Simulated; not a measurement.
# LaSe, a composed functional: a self-consistent calculation at fixed positions

Program: an electronic-structure code (development build), plane waves with its own PAW datasets. The cell is a known structure type with other elements put in, at an estimated volume. It was generated, and needn't be a real material.

## Input

Lengths are in Å, energies in eV and positions fractional. Keys for the starting density, mixing and convergence are left out.

```yaml
crystal:
  lattice:
    - [0.0, 2.969803, 2.969803]
    - [2.969803, 0.0, 2.969803]
    - [2.969803, 2.969803, 0.0]
  atoms:
    - { symbol: La, position: [0.5, 0.5, 0.5] }
    - { symbol: Se, position: [0.0, 0.0, 0.0] }
kpoints:
  mp_grid: { grid: [3, 3, 3], shift: [0, 0, 0] }
magnetization:
  spin_polarized: false
scf:
  occupations: { method: fermi_dirac }
hamiltonian:
  pseudopotentials: { kind: paw }
  xc: { exchange: pbesol, correlation: pbesol, exx: { coeff: 0.337 } }
basis:
  ecutwfc: 420
```

## Result

The hybrid ran on the mesh above. Its free energy and density were then corrected to a 5×5×5 mesh, by adding the change that a PBEsol run showed between the two meshes.

- Free energy: -11647.1323 eV per cell, -5823.5662 eV per atom (its zero depends on the PAW datasets)
- Valence electrons: 27
- k-points at the start of the run: 4
- Spin: not polarised

Electrons near each atom are the smooth valence density's integral over a sphere (radii in Å: La 1.40, Se 1.40). The spheres may overlap, only waves up to 11 Å⁻¹ are summed, and the values aren't ionic charges.

| Atom | Electrons |
|---|---|
| La 1 | 8.21 |
| Se 2 | 15.33 |

Long-wave Fourier components of the smooth valence density, as its integral over the cell times exp(-iG·r), in electrons:

| h k l | d, Å | Re | Im |
|---|---|---|---|
| 1 1 1 | 3.429 | 6.97 | 0.00 |
| 0 0 1 | 3.429 | 6.97 | 0.00 |
| 0 1 0 | 3.429 | 6.97 | 0.00 |
| 1 0 0 | 3.429 | 6.97 | 0.00 |
| 0 1 1 | 2.970 | 14.7 | 0.00 |
| 1 0 1 | 2.970 | 14.7 | 0.00 |
| 1 1 0 | 2.970 | 14.7 | 0.00 |
| 1 1 2 | 2.100 | 9.81 | 0.00 |
| 1 2 1 | 2.100 | 9.81 | 0.00 |
| 1 -1 0 | 2.100 | 9.81 | 0.00 |
| 2 1 1 | 2.100 | 9.81 | 0.00 |
| 0 1 -1 | 2.100 | 9.81 | 0.00 |
| 1 0 -1 | 2.100 | 9.81 | 0.00 |
| 1 2 0 | 1.791 | 6.03 | 0.00 |

This state isn't known to be the ground state.
